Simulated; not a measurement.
# Tl3Pt3Cd, a composed functional: a self-consistent calculation at fixed positions

Program: an electronic-structure code (development build), plane waves with its own PAW datasets. The cell is a crystal's, with a point defect. It was generated, and needn't be a real material.

## Input

Lengths are in Å, energies in eV and positions fractional. Keys for the starting density, mixing and convergence are left out.

```yaml
crystal:
  lattice:
    - [3.049331, 4.979943, -0.248659]
    - [-3.072415, 4.99327, -0.202971]
    - [-0.037814, -0.21581, 4.819508]
  atoms:
    - { symbol: Tl, position: [0.493073, 0.497613, 0.990078] }
    - { symbol: Tl, position: [0.505012, 0.987267, 0.988834] }
    - { symbol: Tl, position: [0.014431, 0.489703, 2.1e-05] }
    - { symbol: Pt, position: [0.003843, 0.990518, 0.995929] }
    - { symbol: Pt, position: [0.332051, 0.331453, 0.501974] }
    - { symbol: Pt, position: [0.663823, 0.675308, 0.500639] }
    - { symbol: Cd, position: [0.958192, 0.17096, 0.506227] }
kpoints:
  mp_grid: { grid: [2, 2, 2], shift: [0, 0, 0] }
magnetization:
  spin_polarized: false
scf:
  occupations: { method: fermi_dirac, width: 0.0134 }
hamiltonian:
  pseudopotentials: { kind: paw }
  xc:
    exchange: pbe
    correlation: pbe
    exx: [{ coeff: 0.236, omega: 0.599 }, { coeff: 0.108 }]
basis:
  ecutwfc: 420
```

## Result

The hybrid ran on the mesh above. Its free energy and density were then corrected to a 4×4×4 mesh, by adding the change that a PBE run showed between the two meshes.

- Free energy: -80165.6104 eV per cell, -11452.2301 eV per atom (its zero depends on the PAW datasets)
- Valence electrons: 113
- k-points at the start of the run: 8
- Spin: not polarised

Electrons near each atom are the smooth valence density's integral over a sphere (radii in Å: Tl 1.40, Pt 1.40, Cd 1.40). The spheres may overlap, only waves up to 11 Å⁻¹ are summed, and the values aren't ionic charges.

| Atom | Electrons |
|---|---|
| Tl 1 | 11.42 |
| Tl 2 | 11.37 |
| Tl 3 | 11.41 |
| Pt 4 | 17.04 |
| Pt 5 | 16.90 |
| Pt 6 | 16.88 |
| Cd 7 | 18.87 |

Long-wave Fourier components of the smooth valence density, as its integral over the cell times exp(-iG·r), in electrons:

| h k l | d, Å | Re | Im |
|---|---|---|---|
| 0 1 0 | 5.226 | -1.20 | -13.9 |
| 1 0 0 | 5.200 | 6.25 | 2.85 |
| 1 1 0 | 4.971 | 0.95 | -11.3 |
| 0 0 1 | 4.804 | -1.98 | 2.58 |
| 1 0 -1 | 3.640 | 2.85 | -4.57 |
| 1 1 -1 | 3.621 | 7.13 | 11.0 |
| 0 1 -1 | 3.598 | 8.68 | 13.1 |
| 0 1 1 | 3.478 | 9.55 | 13.9 |
| 1 0 1 | 3.427 | 2.53 | -4.99 |
| 1 1 1 | 3.309 | 7.17 | 11.5 |
| 1 -1 0 | 3.061 | 29.5 | 15.2 |
| 1 2 0 | 2.921 | 21.0 | -13.2 |
| 2 1 0 | 2.908 | 36.3 | -6.43 |
| 0 2 0 | 2.613 | 9.67 | -6.86 |

This state isn't known to be the ground state.
